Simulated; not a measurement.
# ScF6Cs2, PBE: a self-consistent calculation at fixed positions

Program: an electronic-structure code (development build), plane waves with its own PAW datasets. The cell is a known structure type with other elements put in, then strained and with its atoms displaced. It was generated, and needn't be a real material.

## Input

Lengths are in Å, energies in eV and positions fractional. Keys for the starting density, mixing and convergence are left out.

```yaml
crystal:
  lattice:
    - [3.12562, 5.471663, 0.014458]
    - [-3.196828, 5.512775, -0.011203]
    - [0.020057, 0.001469, 4.949035]
  atoms:
    - { symbol: Sc, position: [0.994296, 0.998707, 0.00173] }
    - { symbol: F, position: [0.154589, 0.681178, 0.19861] }
    - { symbol: F, position: [0.161147, 0.163903, 0.189359] }
    - { symbol: F, position: [0.686892, 0.15548, 0.196351] }
    - { symbol: F, position: [0.83928, 0.327861, 0.794259] }
    - { symbol: F, position: [0.317829, 0.844091, 0.804694] }
    - { symbol: F, position: [0.82998, 0.850145, 0.805117] }
    - { symbol: Cs, position: [0.337213, 0.334725, 0.692528] }
    - { symbol: Cs, position: [0.673833, 0.66432, 0.300515] }
kpoints:
  mp_grid: { grid: [4, 3, 4], shift: [0.5, 0.5, 0.5] }
magnetization:
  spin_polarized: false
scf:
  occupations: { method: fermi_dirac }
  lower_state_search: "off"
hamiltonian:
  pseudopotentials: { kind: paw }
  xc: pbe
total_charge: 1
basis:
  ecutwfc: 420
```

## Result

- Free energy: -18338.8241 eV per cell, -2037.6471 eV per atom (its zero depends on the PAW datasets)
- Energy extrapolated to zero smearing: -18338.5701 eV per cell
- Valence electrons: 70
- k-points at the start of the run: 24
- Spin: not polarised

Electrons near each atom are the smooth valence density's integral over a sphere (radii in Å: Sc 1.40, F 0.96, Cs 1.40). The spheres may overlap, only waves up to 11 Å⁻¹ are summed, and the values aren't ionic charges.

| Atom | Electrons |
|---|---|
| Sc 1 | 10.25 |
| F 2 | 6.58 |
| F 3 | 6.56 |
| F 4 | 6.61 |
| F 5 | 6.55 |
| F 6 | 6.57 |
| F 7 | 6.59 |
| Cs 8 | 6.65 |
| Cs 9 | 6.65 |

Long-wave Fourier components of the smooth valence density, as its integral over the cell times exp(-iG·r), in electrons:

| h k l | d, Å | Re | Im |
|---|---|---|---|
| 0 1 0 | 5.510 | 11.1 | -0.09 |
| 1 1 0 | 5.492 | 10.4 | 0.54 |
| 1 0 0 | 5.449 | 11.2 | 0.94 |
| 0 0 1 | 4.949 | 17.3 | -0.03 |
| 0 1 -1 | 3.694 | 13.2 | 0.18 |
| 1 1 1 | 3.678 | 13.1 | 0.23 |
| 1 0 1 | 3.677 | 9.18 | -0.73 |
| 1 1 -1 | 3.675 | 8.21 | 0.04 |
| 0 1 1 | 3.670 | 10.0 | 0.34 |
| 1 0 -1 | 3.650 | 13.0 | 0.87 |
| 1 2 0 | 3.186 | 2.21 | 1.11 |
| 1 -1 0 | 3.161 | 2.18 | 0.39 |
| 2 1 0 | 3.151 | 2.04 | 0.39 |
| 0 2 0 | 2.755 | -10.7 | 0.77 |

This state isn't known to be the ground state.
